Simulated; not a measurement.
# H8Re2Zn2, r2SCAN: a self-consistent calculation at fixed positions

Program: an electronic-structure code (development build), plane waves with its own PAW datasets. The cell is a known structure type with other elements put in, at an estimated volume. It was generated, and needn't be a real material.

## Input

Lengths are in Å, energies in eV and positions fractional. Keys for the starting density, mixing and convergence are left out.

```yaml
crystal:
  lattice:
    - [3.480461, 0.0, 0.0]
    - [1.740231, -6.760563, 0.0]
    - [0.0, 0.0, -5.017159]
  atoms:
    - { symbol: H, position: [0.188, 0.624, 0.515] }
    - { symbol: H, position: [0.812, 0.376, 0.015] }
    - { symbol: H, position: [0.812, 0.376, 0.485] }
    - { symbol: H, position: [0.188, 0.624, 0.985] }
    - { symbol: Re, position: [0.0839, 0.8322, 0.75] }
    - { symbol: Re, position: [0.9161, 0.1678, 0.25] }
    - { symbol: Zn, position: [0.312, 0.376, 0.75] }
    - { symbol: Zn, position: [0.688, 0.624, 0.25] }
    - { symbol: H, position: [0.591, 0.818, 0.75] }
    - { symbol: H, position: [0.409, 0.182, 0.25] }
    - { symbol: H, position: [0.0, 0.0, 0.0] }
    - { symbol: H, position: [0.0, 0.0, 0.5] }
kpoints:
  mp_grid: { grid: [5, 3, 4], shift: [0.5, 0.5, 0.5] }
magnetization:
  spin_polarized: false
scf:
  occupations: { method: gaussian, width: 0.1337 }
  lower_state_search: "off"
hamiltonian:
  pseudopotentials: { kind: paw }
  xc: r2scan
basis:
  ecutwfc: 500
```

## Result

- Free energy: -28533.7620 eV per cell, -2377.8135 eV per atom (its zero depends on the PAW datasets)
- Energy extrapolated to zero smearing: -28533.7426 eV per cell
- Valence electrons: 62
- k-points at the start of the run: 16
- Spin: not polarised

Electrons near each atom are the smooth valence density's integral over a sphere (radii in Å: H 0.66, Re 1.40, Zn 1.40). The spheres may overlap, only waves up to 11 Å⁻¹ are summed, and the values aren't ionic charges.

| Atom | Electrons |
|---|---|
| H 1 | 0.66 |
| H 2 | 0.66 |
| H 3 | 0.66 |
| H 4 | 0.66 |
| Re 5 | 13.70 |
| Re 6 | 13.70 |
| Zn 7 | 10.81 |
| Zn 8 | 10.81 |
| H 9 | 0.77 |
| H 10 | 0.77 |
| H 11 | 0.82 |
| H 12 | 0.82 |

Long-wave Fourier components of the smooth valence density, as its integral over the cell times exp(-iG·r), in electrons:

| h k l | d, Å | Re | Im |
|---|---|---|---|
| 0 1 0 | 6.761 | -2.52 | 0.00 |
| 0 1 1 | 4.029 | -6.59 | 0.00 |
| 0 1 -1 | 4.029 | 6.59 | 0.00 |
| 0 2 0 | 3.380 | -8.67 | 0.00 |
| 1 0 0 | 3.371 | 10.4 | 0.00 |
| 1 1 0 | 3.371 | 10.4 | 0.00 |
| 0 2 1 | 2.803 | -29.7 | 0.00 |
| 0 2 -1 | 2.803 | 29.7 | 0.00 |
| 1 0 1 | 2.798 | 22.0 | 0.00 |
| 1 0 -1 | 2.798 | -22.0 | 0.00 |
| 1 1 1 | 2.798 | -22.1 | 0.00 |
| 1 1 -1 | 2.798 | 22.1 | 0.00 |
| 1 2 0 | 2.755 | 13.5 | 0.00 |
| 1 -1 0 | 2.755 | 13.5 | 0.00 |

This state isn't known to be the ground state.
